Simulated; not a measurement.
# Cr6Ru2, r2SCAN: a self-consistent calculation at fixed positions

Program: an electronic-structure code (development build), plane waves with its own PAW datasets. The cell is a known structure type with other elements put in, then strained and with its atoms displaced. It was generated, and needn't be a real material.

## Input

Lengths are in Å, energies in eV and positions fractional. Keys for the starting density, mixing and convergence are left out.

```yaml
crystal:
  lattice:
    - [4.678314, 0.127237, -0.018541]
    - [0.127237, 4.675114, -0.033714]
    - [-0.018541, -0.033714, 4.633168]
  atoms:
    - { symbol: Cr, position: [0.207406, 0.986604, 0.570336] }
    - { symbol: Cr, position: [0.537964, 0.743933, 0.956809] }
    - { symbol: Cr, position: [0.732566, 0.020113, 0.520082] }
    - { symbol: Cr, position: [0.548627, 0.217467, 0.994942] }
    - { symbol: Cr, position: [0.014614, 0.50511, 0.794214] }
    - { symbol: Cr, position: [0.987306, 0.52138, 0.246278] }
    - { symbol: Ru, position: [0.014457, 0.01475, 0.002975] }
    - { symbol: Ru, position: [0.532005, 0.492786, 0.524172] }
kpoints:
  mp_grid: { grid: [4, 4, 4], shift: [0.0, 0.5, 0.5] }
magnetization:
  spin_polarized: false
scf:
  occupations: { method: fermi_dirac }
  lower_state_search: "off"
hamiltonian:
  pseudopotentials: { kind: paw }
  xc: r2scan
basis:
  ecutwfc: 500
```

## Result

- Free energy: -32073.6133 eV per cell, -4009.2017 eV per atom (its zero depends on the PAW datasets)
- Energy extrapolated to zero smearing: -32073.4585 eV per cell
- Valence electrons: 116
- k-points at the start of the run: 32
- Spin: not polarised

Electrons near each atom are the smooth valence density's integral over a sphere (radii in Å: Cr 1.40, Ru 1.40). The spheres may overlap, only waves up to 11 Å⁻¹ are summed, and the values aren't ionic charges.

| Atom | Electrons |
|---|---|
| Cr 1 | 14.02 |
| Cr 2 | 14.04 |
| Cr 3 | 13.99 |
| Cr 4 | 14.01 |
| Cr 5 | 14.07 |
| Cr 6 | 13.89 |
| Ru 7 | 15.75 |
| Ru 8 | 15.54 |

Long-wave Fourier components of the smooth valence density, as the integral over the cell of the density times exp(-iG·r), in electrons:

| h k l | d, Å | Re | Im |
|---|---|---|---|
| 1 0 0 | 4.673 | 2.80 | 7.91 |
| 0 1 0 | 4.670 | 1.87 | -0.07 |
| 0 0 1 | 4.633 | 4.41 | 11.2 |
| 1 1 0 | 3.397 | 3.55 | -1.04 |
| 0 1 -1 | 3.312 | 2.12 | -4.06 |
| 1 0 -1 | 3.302 | -0.11 | 4.98 |
| 1 0 1 | 3.278 | 6.79 | -3.16 |
| 0 1 1 | 3.266 | -0.91 | 3.97 |
| 1 -1 0 | 3.217 | -1.85 | -3.23 |
| 1 1 -1 | 2.760 | -10.5 | -3.24 |
| 1 1 1 | 2.719 | -2.25 | 1.68 |
| 1 -1 1 | 2.648 | -5.05 | 4.18 |
| 1 -1 -1 | 2.637 | -2.22 | -0.17 |
| 2 0 0 | 2.337 | 28.1 | -17.9 |

This state isn't known to be the ground state. Spin polarisation was switched off, and a magnetic state may lie much lower.
